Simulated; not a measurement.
# P10La2, PBE: a self-consistent calculation at fixed positions

Program: an electronic-structure code (development build), plane waves with its own PAW datasets. The cell is disordered. It was generated, and needn't be a real material.

## Input

Lengths are in Å, energies in eV and positions fractional. Keys for the starting density, mixing and convergence are left out.

```yaml
crystal:
  lattice:
    - [6.296732, -1.260357, -0.106217]
    - [-0.570061, 6.302704, -0.332849]
    - [-0.179608, -1.137858, 7.340003]
  atoms:
    - { symbol: P, position: [0.17719, 0.167048, 0.197703] }
    - { symbol: P, position: [0.455617, 0.039466, 0.487417] }
    - { symbol: La, position: [0.17249, 0.297517, 0.817989] }
    - { symbol: La, position: [0.644742, 0.16287, 0.077889] }
    - { symbol: P, position: [0.530475, 0.661246, 0.32372] }
    - { symbol: P, position: [0.96419, 0.67546, 0.211967] }
    - { symbol: P, position: [0.752712, 0.90856, 0.660026] }
    - { symbol: P, position: [0.764488, 0.516617, 0.693198] }
    - { symbol: P, position: [0.0872, 0.789783, 0.570616] }
    - { symbol: P, position: [0.128502, 0.819261, 0.931723] }
    - { symbol: P, position: [0.409763, 0.733289, 0.718069] }
    - { symbol: P, position: [0.932866, 0.047825, 0.41304] }
kpoints:
  mp_grid: { grid: [3, 3, 3], shift: [0.5, 0.5, 0.0] }
magnetization:
  spin_polarized: false
scf:
  occupations: { method: methfessel_paxton, width: 0.0534 }
  lower_state_search: "off"
hamiltonian:
  pseudopotentials: { kind: paw }
  xc: pbe
basis:
  ecutwfc: 420
```

## Result

- Free energy: -20053.9488 eV per cell, -1671.1624 eV per atom (its zero depends on the PAW datasets)
- Energy extrapolated to zero smearing: -20053.9476 eV per cell
- Valence electrons: 72
- k-points at the start of the run: 14
- Spin: not polarised

Electrons near each atom are the smooth valence density's integral over a sphere (radii in Å: P 1.39, La 1.40). The spheres may overlap, only waves up to 11 Å⁻¹ are summed, and the values aren't ionic charges.

| Atom | Electrons |
|---|---|
| P 1 | 4.31 |
| P 2 | 4.14 |
| La 3 | 8.15 |
| La 4 | 8.08 |
| P 5 | 3.99 |
| P 6 | 4.14 |
| P 7 | 4.64 |
| P 8 | 4.09 |
| P 9 | 4.43 |
| P 10 | 4.31 |
| P 11 | 4.52 |
| P 12 | 4.48 |

Long-wave Fourier components of the smooth valence density, as its integral over the cell times exp(-iG·r), in electrons:

| h k l | d, Å | Re | Im |
|---|---|---|---|
| 0 0 1 | 7.258 | -0.28 | 4.70 |
| 1 0 0 | 6.145 | 3.48 | -1.33 |
| 0 1 0 | 5.939 | 8.81 | 0.05 |
| 0 1 -1 | 5.169 | 0.06 | -5.79 |
| 1 -1 0 | 5.069 | 0.71 | -0.18 |
| 1 0 -1 | 4.864 | -3.93 | -4.18 |
| 1 0 1 | 4.533 | 5.43 | -0.43 |
| 1 -1 1 | 4.420 | -8.17 | -0.09 |
| 0 1 1 | 4.180 | -4.08 | -12.1 |
| 1 -1 -1 | 3.934 | 0.19 | -2.61 |
| 1 1 0 | 3.759 | -1.56 | 1.80 |
| 0 0 2 | 3.629 | -4.69 | -3.31 |
| 1 1 -1 | 3.612 | -2.87 | 6.43 |
| 0 1 -2 | 3.441 | 7.07 | 0.41 |

This state isn't known to be the ground state.
